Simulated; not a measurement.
# Cu6Sc2Al6, PBE: a self-consistent calculation at fixed positions

Program: an electronic-structure code (development build), plane waves with its own PAW datasets. The cell is a known structure type with other elements put in, then strained and with its atoms displaced. It was generated, and needn't be a real material.

## Input

Lengths are in Å, energies in eV and positions fractional. Keys for the starting density, mixing and convergence are left out.

```yaml
crystal:
  lattice:
    - [3.742885, -0.083212, -0.000803]
    - [-1.943506, 3.171209, 0.046692]
    - [-0.004013, 0.267274, 18.473781]
  atoms:
    - { symbol: Cu, position: [0.32384, 0.658827, 0.249795] }
    - { symbol: Cu, position: [0.673736, 0.339803, 0.749072] }
    - { symbol: Cu, position: [0.346248, 0.682287, 0.583998] }
    - { symbol: Cu, position: [0.662825, 0.332735, 0.091415] }
    - { symbol: Cu, position: [0.356978, 0.680036, 0.910901] }
    - { symbol: Cu, position: [0.674312, 0.337292, 0.412445] }
    - { symbol: Sc, position: [0.995575, 0.995634, 0.999635] }
    - { symbol: Sc, position: [0.9998, 0.997312, 0.498212] }
    - { symbol: Al, position: [0.339912, 0.670694, 0.129177] }
    - { symbol: Al, position: [0.657191, 0.323548, 0.627779] }
    - { symbol: Al, position: [0.333937, 0.658277, 0.368935] }
    - { symbol: Al, position: [0.67161, 0.339171, 0.869168] }
    - { symbol: Al, position: [0.337981, 0.665914, 0.749167] }
    - { symbol: Al, position: [0.658385, 0.334119, 0.249149] }
kpoints:
  mp_grid: { grid: [6, 6, 1], shift: [0.0, 0.0, 0.0] }
magnetization:
  spin_polarized: false
scf:
  occupations: { method: fermi_dirac }
  lower_state_search: "off"
hamiltonian:
  pseudopotentials: { kind: paw }
  xc: pbe
basis:
  ecutwfc: 420
```

## Result

- Free energy: -47242.5304 eV per cell, -3374.4665 eV per atom (its zero depends on the PAW datasets)
- Energy extrapolated to zero smearing: -47242.4272 eV per cell
- Valence electrons: 154
- k-points at the start of the run: 20
- Spin: not polarised

Electrons near each atom are the smooth valence density's integral over a sphere (radii in Å: Cu 1.40, Sc 1.40, Al 1.40). The spheres may overlap, only waves up to 11 Å⁻¹ are summed, and the values aren't ionic charges.

| Atom | Electrons |
|---|---|
| Cu 1 | 19.39 |
| Cu 2 | 19.38 |
| Cu 3 | 18.99 |
| Cu 4 | 18.98 |
| Cu 5 | 18.98 |
| Cu 6 | 18.98 |
| Sc 7 | 9.57 |
| Sc 8 | 9.66 |
| Al 9 | 2.64 |
| Al 10 | 2.54 |
| Al 11 | 2.58 |
| Al 12 | 2.58 |
| Al 13 | 2.77 |
| Al 14 | 2.76 |

Long-wave Fourier components of the smooth valence density, as its integral over the cell times exp(-iG·r), in electrons:

| h k l | d, Å | Re | Im |
|---|---|---|---|
| 0 0 1 | 18.468 | -0.66 | -0.71 |
| 0 0 2 | 9.234 | 10.9 | 0.11 |
| 0 0 3 | 6.156 | -2.77 | -0.05 |
| 0 0 4 | 4.617 | 7.20 | 0.60 |
| 0 0 5 | 3.694 | -2.00 | 2.39 |
| 1 -1 0 | 3.276 | -33.4 | 0.22 |
| 1 -1 -1 | 3.233 | 2.60 | -0.20 |
| 1 -1 1 | 3.217 | 0.66 | 0.95 |
| 1 0 0 | 3.147 | -34.5 | 2.14 |
| 0 1 0 | 3.126 | -32.1 | 1.62 |
| 1 0 1 | 3.111 | -2.13 | -1.45 |
| 1 -1 -2 | 3.102 | 17.0 | 0.24 |
| 0 1 1 | 3.097 | -1.60 | 1.57 |
| 1 0 -1 | 3.095 | -0.29 | 1.84 |

This state isn't known to be the ground state.
